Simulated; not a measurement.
# Bi2Li2F8, a composed functional: a self-consistent calculation at fixed positions

Program: an electronic-structure code (development build), plane waves with its own PAW datasets. The cell matches entry 1540929 of the Crystallography Open Database, at 1.030 times its volume per atom.

## Input

Lengths are in Å, energies in eV and positions fractional. Keys for the starting density, mixing and convergence are left out.

```yaml
crystal:
  lattice:
    - [0.0, 5.352842, 0.0]
    - [5.352842, 0.0, 0.0]
    - [2.676421, 2.676421, -5.714848]
  atoms:
    - { symbol: Bi, position: [0.0, 0.0, 0.0] }
    - { symbol: Bi, position: [0.75, 0.25, 0.5] }
    - { symbol: Li, position: [0.5, 0.5, 0.0] }
    - { symbol: Li, position: [0.25, 0.75, 0.5] }
    - { symbol: F, position: [0.323, 0.397, 0.658] }
    - { symbol: F, position: [0.147, 0.269, 0.158] }
    - { symbol: F, position: [0.019, 0.945, 0.658] }
    - { symbol: F, position: [0.695, 0.573, 0.158] }
    - { symbol: F, position: [0.427, 0.853, 0.842] }
    - { symbol: F, position: [0.603, 0.981, 0.342] }
    - { symbol: F, position: [0.731, 0.305, 0.842] }
    - { symbol: F, position: [0.055, 0.677, 0.342] }
kpoints:
  mp_grid: { grid: [4, 4, 3], shift: [0.5, 0.5, 0.0] }
magnetization:
  spin_polarized: false
scf:
  occupations: { method: fermi_dirac }
  lower_state_search: "off"
hamiltonian:
  pseudopotentials: { kind: paw }
  xc: { exchange: r2scan, correlation: pbe }
basis:
  ecutwfc: 500
```

## Result

- Free energy: -31717.0841 eV per cell, -2643.0903 eV per atom (its zero depends on the PAW datasets)
- Energy extrapolated to zero smearing: -31717.0841 eV per cell
- Valence electrons: 92
- k-points at the start of the run: 24
- Spin: not polarised

Electrons near each atom are the smooth valence density's integral over a sphere (radii in Å: Bi 1.40, Li 1.40, F 0.96). The spheres may overlap, only waves up to 11 Å⁻¹ are summed, and the values aren't ionic charges.

| Atom | Electrons |
|---|---|
| Bi 1 | 12.34 |
| Bi 2 | 12.34 |
| Li 3 | 3.66 |
| Li 4 | 3.66 |
| F 5 | 6.74 |
| F 6 | 6.74 |
| F 7 | 6.74 |
| F 8 | 6.74 |
| F 9 | 6.74 |
| F 10 | 6.74 |
| F 11 | 6.74 |
| F 12 | 6.74 |

Long-wave Fourier components of the smooth valence density, as its integral over the cell times exp(-iG·r), in electrons:

| h k l | d, Å | Re | Im |
|---|---|---|---|
| 0 1 0 | 4.848 | 8.32 | -8.32 |
| 0 1 1 | 4.848 | 8.32 | 8.32 |
| 1 0 0 | 4.848 | 8.32 | 8.32 |
| 1 0 1 | 4.848 | 8.32 | -8.32 |
| 1 1 0 | 3.156 | 18.0 | 0.00 |
| 1 1 2 | 3.156 | 18.0 | 0.00 |
| 1 -1 1 | 3.156 | 18.0 | 0.00 |
| 1 -1 -1 | 3.156 | 18.0 | 0.00 |
| 0 1 2 | 3.104 | -2.42 | 2.42 |
| 0 1 -1 | 3.104 | -2.42 | -2.42 |
| 1 0 2 | 3.104 | -2.42 | -2.42 |
| 1 0 -1 | 3.104 | -2.42 | 2.42 |
| 0 0 2 | 2.857 | 1.05 | 0.00 |
| 0 2 1 | 2.676 | -9.32 | 0.00 |

This state isn't known to be the ground state.
